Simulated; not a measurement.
# Sr4Sn2S8, a composed functional: a self-consistent calculation at fixed positions

Program: an electronic-structure code (development build), plane waves with its own PAW datasets. The cell is a known structure type with other elements put in, at an estimated volume, with no exact symmetry. It was generated, and needn't be a real material.

## Input

Lengths are in Å, energies in eV and positions fractional. Keys for the starting density, mixing and convergence are left out.

```yaml
crystal:
  lattice:
    - [-10.16663031, -0.26726159, -0.2903604]
    - [-0.03270454, -5.20449354, 3.62161913]
    - [0.24350305, 5.21432853, 3.63561977]
  atoms:
    - { symbol: Sr, position: [0.00405, 0.237109, 0.204708] }
    - { symbol: Sr, position: [0.475709, 0.228753, 0.20231] }
    - { symbol: Sr, position: [0.734809, 0.467514, 0.816788] }
    - { symbol: Sr, position: [0.235944, 0.87439, 0.466338] }
    - { symbol: Sn, position: [0.7617, 0.899848, 0.478574] }
    - { symbol: Sn, position: [0.272655, 0.483575, 0.95277] }
    - { symbol: S, position: [0.941787, 0.079667, 0.577901] }
    - { symbol: S, position: [0.063006, 0.68486, 0.104456] }
    - { symbol: S, position: [0.54799, 0.086198, 0.648728] }
    - { symbol: S, position: [0.447644, 0.673957, 0.104052] }
    - { symbol: S, position: [0.755977, 0.499668, 0.382615] }
    - { symbol: S, position: [0.23869, 0.388759, 0.516254] }
    - { symbol: S, position: [0.741554, 0.922839, 0.127999] }
    - { symbol: S, position: [0.223604, 0.077086, 0.945137] }
kpoints:
  mp_grid: { grid: [2, 3, 3], shift: [0.0, 0.0, 0.0] }
magnetization:
  spin_polarized: false
scf:
  occupations: { method: fermi_dirac, width: 0.0883 }
  lower_state_search: "off"
hamiltonian:
  pseudopotentials: { kind: paw }
  xc: { exchange: r2scan, correlation: pbe }
basis:
  ecutwfc: 500
```

## Result

- Free energy: -33562.7375 eV per cell, -2397.3384 eV per atom (its zero depends on the PAW datasets)
- Energy extrapolated to zero smearing: -33562.7375 eV per cell
- Valence electrons: 116
- k-points at the start of the run: 10
- Spin: not polarised

Electrons near each atom are the smooth valence density's integral over a sphere (radii in Å: Sr 1.40, Sn 1.40, S 1.32). The spheres may overlap, only waves up to 11 Å⁻¹ are summed, and the values aren't ionic charges.

| Atom | Electrons |
|---|---|
| Sr 1 | 8.00 |
| Sr 2 | 7.97 |
| Sr 3 | 7.99 |
| Sr 4 | 8.03 |
| Sn 5 | 12.64 |
| Sn 6 | 12.39 |
| S 7 | 5.62 |
| S 8 | 5.33 |
| S 9 | 5.29 |
| S 10 | 5.54 |
| S 11 | 5.42 |
| S 12 | 5.33 |
| S 13 | 5.51 |
| S 14 | 5.37 |

Long-wave Fourier components of the smooth valence density, as its integral over the cell times exp(-iG·r), in electrons:

| h k l | d, Å | Re | Im |
|---|---|---|---|
| 1 0 0 | 10.143 | 0.19 | -1.75 |
| 0 0 1 | 5.949 | -0.38 | -12.0 |
| 0 1 0 | 5.947 | 1.86 | -4.95 |
| 1 0 -1 | 5.314 | -4.67 | -14.4 |
| 0 1 -1 | 5.204 | -23.0 | -0.04 |
| 1 -1 0 | 5.169 | 8.51 | 10.1 |
| 1 1 0 | 5.092 | -1.96 | 11.5 |
| 2 0 0 | 5.072 | -25.7 | 1.46 |
| 1 0 1 | 4.967 | -4.26 | -19.2 |
| 1 1 -1 | 4.732 | -0.42 | -0.52 |
| 1 -1 1 | 4.534 | 3.22 | 0.53 |
| 2 0 -1 | 4.016 | 5.82 | 12.4 |
| 2 -1 0 | 3.892 | 5.95 | 12.8 |
| 2 1 0 | 3.827 | 8.22 | -16.4 |

This state isn't known to be the ground state.
